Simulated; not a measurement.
# Y2Co10, a composed functional: a self-consistent calculation at fixed positions

Program: an electronic-structure code (development build), plane waves with its own PAW datasets. The cell is a slab in vacuum. It was generated, and needn't be a real material.

## Input

Lengths are in Å, energies in eV and positions fractional. Keys for the starting density, mixing and convergence are left out.

```yaml
crystal:
  lattice:
    - [4.003698, 0.0, 0.0]
    - [-0.029012, -4.851913, 0.0]
    - [0.0, 0.0, 20.383721]
  atoms:
    - { symbol: "Y", position: [0.007416, 0.07992, 0.035582] }
    - { symbol: "Y", position: [0.002178, 0.57905, 0.247023] }
    - { symbol: Co, position: [0.501315, 0.830922, 0.14116] }
    - { symbol: Co, position: [0.496068, 0.337139, 0.353142] }
    - { symbol: Co, position: [0.509655, 0.333389, 0.140049] }
    - { symbol: Co, position: [0.506157, 0.834675, 0.352823] }
    - { symbol: Co, position: [0.492391, 0.581789, 0.036394] }
    - { symbol: Co, position: [0.508095, 0.08109, 0.245453] }
    - { symbol: Co, position: [0.010411, 0.583811, 0.105187] }
    - { symbol: Co, position: [0.016389, 0.081429, 0.314989] }
    - { symbol: Co, position: [0.999692, 0.080408, 0.17415] }
    - { symbol: Co, position: [0.003797, 0.59181, 0.38647] }
kpoints:
  mp_grid: { grid: [5, 4, 1], shift: [0.0, 0.5, 0.0] }
magnetization:
  spin_polarized: false
scf:
  occupations: { method: fermi_dirac }
  lower_state_search: "off"
hamiltonian:
  pseudopotentials: { kind: paw }
  xc: { exchange: { slater: 0.79, rpw86: 0.21 }, correlation: pbe }
basis:
  ecutwfc: 420
```

## Result

- Free energy: -58059.9274 eV per cell, -4838.3273 eV per atom (its zero depends on the PAW datasets)
- Energy extrapolated to zero smearing: -58059.3573 eV per cell
- Valence electrons: 192
- k-points at the start of the run: 10
- Spin: not polarised

Electrons near each atom are the smooth valence density's integral over a sphere (radii in Å: Y 1.40, Co 1.39). The spheres may overlap, only waves up to 11 Å⁻¹ are summed, and the values aren't ionic charges.

| Atom | Electrons |
|---|---|
| Y 1 | 8.85 |
| Y 2 | 8.96 |
| Co 3 | 16.92 |
| Co 4 | 16.69 |
| Co 5 | 16.91 |
| Co 6 | 16.72 |
| Co 7 | 16.50 |
| Co 8 | 16.87 |
| Co 9 | 16.88 |
| Co 10 | 16.78 |
| Co 11 | 16.88 |
| Co 12 | 16.40 |

Long-wave Fourier components of the smooth valence density, as its integral over the cell times exp(-iG·r), in electrons:

| h k l | d, Å | Re | Im |
|---|---|---|---|
| 0 0 1 | 20.384 | 30.3 | -139 |
| 0 0 2 | 10.192 | -32.6 | -14.8 |
| 0 0 3 | 6.795 | 20.6 | -37.7 |
| 0 0 4 | 5.096 | -50.1 | -24.4 |
| 0 1 0 | 4.852 | 0.19 | 1.41 |
| 0 1 1 | 4.720 | -11.6 | -9.13 |
| 0 1 -1 | 4.720 | -0.22 | 14.7 |
| 0 1 2 | 4.381 | -32.8 | 19.8 |
| 0 1 -2 | 4.381 | -32.8 | 17.2 |
| 0 0 5 | 4.077 | 1.74 | 40.1 |
| 1 0 0 | 4.004 | -14.6 | -1.91 |
| 0 1 3 | 3.949 | 14.0 | 42.3 |
| 0 1 -3 | 3.949 | -29.9 | -32.7 |
| 1 0 1 | 3.929 | -7.71 | 9.50 |

This state isn't known to be the ground state.
